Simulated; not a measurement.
# B2La2N2Ni2, r2SCAN: a self-consistent calculation at fixed positions

Program: an electronic-structure code (development build), plane waves with its own PAW datasets. The cell matches entry 1511203 of the Crystallography Open Database, at 1.019 times its volume per atom.

## Input

Lengths are in Å, energies in eV and positions fractional. Keys for the starting density, mixing and convergence are left out.

```yaml
crystal:
  lattice:
    - [3.75303509, 0.0, 0.0]
    - [0.0, 3.75303509, 0.0]
    - [0.0, 0.0, 7.68718179]
  atoms:
    - { symbol: B, position: [0.75, 0.75, 0.44] }
    - { symbol: B, position: [0.25, 0.25, 0.56] }
    - { symbol: La, position: [0.25, 0.25, 0.17] }
    - { symbol: La, position: [0.75, 0.75, 0.83] }
    - { symbol: "N", position: [0.75, 0.75, 0.18] }
    - { symbol: "N", position: [0.25, 0.25, 0.82] }
    - { symbol: Ni, position: [0.75, 0.25, 0.5] }
    - { symbol: Ni, position: [0.25, 0.75, 0.5] }
kpoints:
  mp_grid: { grid: [5, 5, 3], shift: [0.5, 0.5, 0.5] }
magnetization:
  spin_polarized: false
scf:
  occupations: { method: fermi_dirac }
  lower_state_search: "off"
hamiltonian:
  pseudopotentials: { kind: paw }
  xc: r2scan
basis:
  ecutwfc: 500
```

## Result

- Free energy: -25307.6477 eV per cell, -3163.4560 eV per atom (its zero depends on the PAW datasets)
- Energy extrapolated to zero smearing: -25307.6036 eV per cell
- Valence electrons: 74
- k-points at the start of the run: 12
- Spin: not polarised

Electrons near each atom are the smooth valence density's integral over a sphere (radii in Å: B 1.15, La 1.40, N 1.02, Ni 1.38). The spheres may overlap, only waves up to 11 Å⁻¹ are summed, and the values aren't ionic charges.

| Atom | Electrons |
|---|---|
| B 1 | 3.16 |
| B 2 | 3.16 |
| La 3 | 8.28 |
| La 4 | 8.28 |
| N 5 | 4.72 |
| N 6 | 4.72 |
| Ni 7 | 18.63 |
| Ni 8 | 18.63 |

Long-wave Fourier components of the smooth valence density, as its integral over the cell times exp(-iG·r), in electrons:

| h k l | d, Å | Re | Im |
|---|---|---|---|
| 0 0 1 | 7.687 | -26.4 | 0.00 |
| 0 0 2 | 3.844 | 21.6 | 0.00 |
| 0 1 1 | 3.373 | -0.43 | 0.00 |
| 0 1 -1 | 3.373 | 0.43 | 0.00 |
| 1 0 1 | 3.373 | -0.43 | 0.00 |
| 1 0 -1 | 3.373 | 0.43 | 0.00 |
| 0 1 2 | 2.685 | -2.03 | 0.00 |
| 0 1 -2 | 2.685 | 2.03 | 0.00 |
| 1 0 2 | 2.685 | -2.03 | 0.00 |
| 1 0 -2 | 2.685 | 2.03 | 0.00 |
| 1 1 0 | 2.654 | 10.9 | 0.00 |
| 1 -1 0 | 2.654 | -10.9 | 0.00 |
| 0 0 3 | 2.562 | -38.0 | 0.00 |
| 1 1 1 | 2.509 | -28.2 | 0.00 |

This state isn't known to be the ground state.
